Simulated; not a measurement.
# OH2, BLYP: a self-consistent calculation at fixed positions

Program: an electronic-structure code (development build), plane waves with its own PAW datasets. The system is an isolated atom, molecule or cluster in a periodic box.

## Input

Lengths are in Å, energies in eV and positions fractional. Keys for the starting density, mixing and convergence are left out.

```yaml
crystal:
  lattice:
    - [13.298684, 0.0, 0.0]
    - [0.0, 12.616133, 0.0]
    - [0.0, 0.0, 12.553912]
  atoms:
    - { symbol: O, position: [0.498245873, 0.47984832, 0.476368682] }
    - { symbol: H, position: [0.550309603, 0.474019295, 0.523631318] }
    - { symbol: H, position: [0.449690397, 0.525980705, 0.519949519] }
kpoints:
  mp_grid: { grid: [1, 1, 1], shift: [0.0, 0.0, 0.0] }
magnetization:
  spin_polarized: false
scf:
  occupations: { method: fermi_dirac }
  lower_state_search: "off"
hamiltonian:
  pseudopotentials: { kind: paw }
  xc: blyp
basis:
  ecutwfc: 420
```

## Result

- Free energy: -600.9640 eV per cell, -200.3213 eV per atom (its zero depends on the PAW datasets)
- Energy extrapolated to zero smearing: -600.9640 eV per cell
- Valence electrons: 8
- k-points at the start of the run: 1
- Spin: not polarised

Electrons near each atom are the smooth valence density's integral over a sphere (radii in Å: O 0.95, H 0.66). The spheres may overlap, only waves up to 11 Å⁻¹ are summed, and the values aren't ionic charges.

| Atom | Electrons |
|---|---|
| O 1 | 5.94 |
| H 2 | 1.20 |
| H 3 | 0.91 |

Long-wave Fourier components of the smooth valence density, as its integral over the cell times exp(-iG·r), in electrons:

| h k l | d, Å | Re | Im |
|---|---|---|---|
| 1 0 0 | 13.299 | -7.78 | -0.08 |
| 0 1 0 | 12.616 | -7.74 | -0.81 |
| 0 0 1 | 12.554 | -7.73 | -0.77 |
| 1 1 0 | 9.153 | 7.56 | 0.87 |
| 1 -1 0 | 9.153 | 7.50 | -0.73 |
| 1 0 1 | 9.129 | 7.51 | 0.84 |
| 1 0 -1 | 9.129 | 7.53 | -0.69 |
| 0 1 1 | 8.899 | 7.38 | 1.54 |
| 0 1 -1 | 8.899 | 7.59 | 0.04 |
| 1 1 1 | 7.396 | -7.20 | -1.57 |
| 1 1 -1 | 7.396 | -7.43 | -0.11 |
| 1 -1 1 | 7.396 | -7.34 | -0.05 |
| 1 -1 -1 | 7.396 | -7.15 | 1.45 |
| 2 0 0 | 6.649 | 7.17 | 0.14 |

This state isn't known to be the ground state.
